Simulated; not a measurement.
# Ru2K2, r2SCAN with spin-orbit coupling: a self-consistent calculation at fixed positions

Program: an electronic-structure code (development build), plane waves with its own PAW datasets. The cell is a known structure type with other elements put in, at an estimated volume. It was generated, and needn't be a real material.

## Input

Lengths are in Å, energies in eV and positions fractional. Keys for the starting density, mixing and convergence are left out.

```yaml
crystal:
  lattice:
    - [3.961238, 0.0, 0.0]
    - [-1.980619, 3.430537, 0.0]
    - [0.0, 0.0, 5.890778]
  atoms:
    - { symbol: Ru, position: [0.0, 0.0, 0.0] }
    - { symbol: Ru, position: [0.0, 0.0, 0.5] }
    - { symbol: K, position: [0.33333, 0.66667, 0.25] }
    - { symbol: K, position: [0.66666, 0.33333, 0.75] }
kpoints:
  mp_grid: { grid: [5, 5, 3], shift: [0.0, 0.0, 0.5] }
magnetization:
  noncollinear: true
  spin_orbit: true
scf:
  occupations: { method: fermi_dirac }
hamiltonian:
  pseudopotentials: { kind: paw_fr }
  xc: r2scan
basis:
  ecutwfc: 500
```

## Result

- Free energy: -14841.6582 eV per cell, -3710.4146 eV per atom (its zero depends on the PAW datasets)
- Energy extrapolated to zero smearing: -14841.5215 eV per cell
- Valence electrons: 50
- k-points at the start of the run: 10
- Spin: spinor wavefunctions, with every site's spin moment under 0.01 μB

Electrons near each atom are the smooth valence density's integral over a sphere (radii in Å: Ru 1.40, K 1.40). The spheres may overlap, only waves up to 11 Å⁻¹ are summed, and the values aren't ionic charges.

| Atom | Electrons |
|---|---|
| Ru 1 | 15.06 |
| Ru 2 | 15.06 |
| K 3 | 8.28 |
| K 4 | 8.28 |

Long-wave Fourier components of the smooth valence density, as its integral over the cell times exp(-iG·r), in electrons:

| h k l | d, Å | Re | Im |
|---|---|---|---|
| 0 1 0 | 3.430 | 16.1 | 0.00 |
| 1 0 0 | 3.430 | 16.1 | 0.00 |
| 1 -1 0 | 3.430 | 16.1 | 0.00 |
| 0 1 1 | 2.965 | 8.61 | 0.00 |
| 0 1 -1 | 2.965 | -8.61 | 0.00 |
| 1 0 1 | 2.965 | -8.61 | 0.00 |
| 1 0 -1 | 2.965 | 8.61 | 0.00 |
| 1 -1 1 | 2.965 | 8.61 | 0.00 |
| 1 -1 -1 | 2.965 | -8.61 | 0.00 |
| 0 0 2 | 2.945 | 9.29 | 0.00 |
| 0 1 2 | 2.235 | 17.5 | 0.00 |
| 0 1 -2 | 2.235 | 17.5 | 0.00 |
| 1 0 2 | 2.235 | 17.5 | 0.00 |
| 1 0 -2 | 2.235 | 17.5 | 0.00 |

A later search on this cell and these settings reached a lower state, so the state above isn't the ground state.
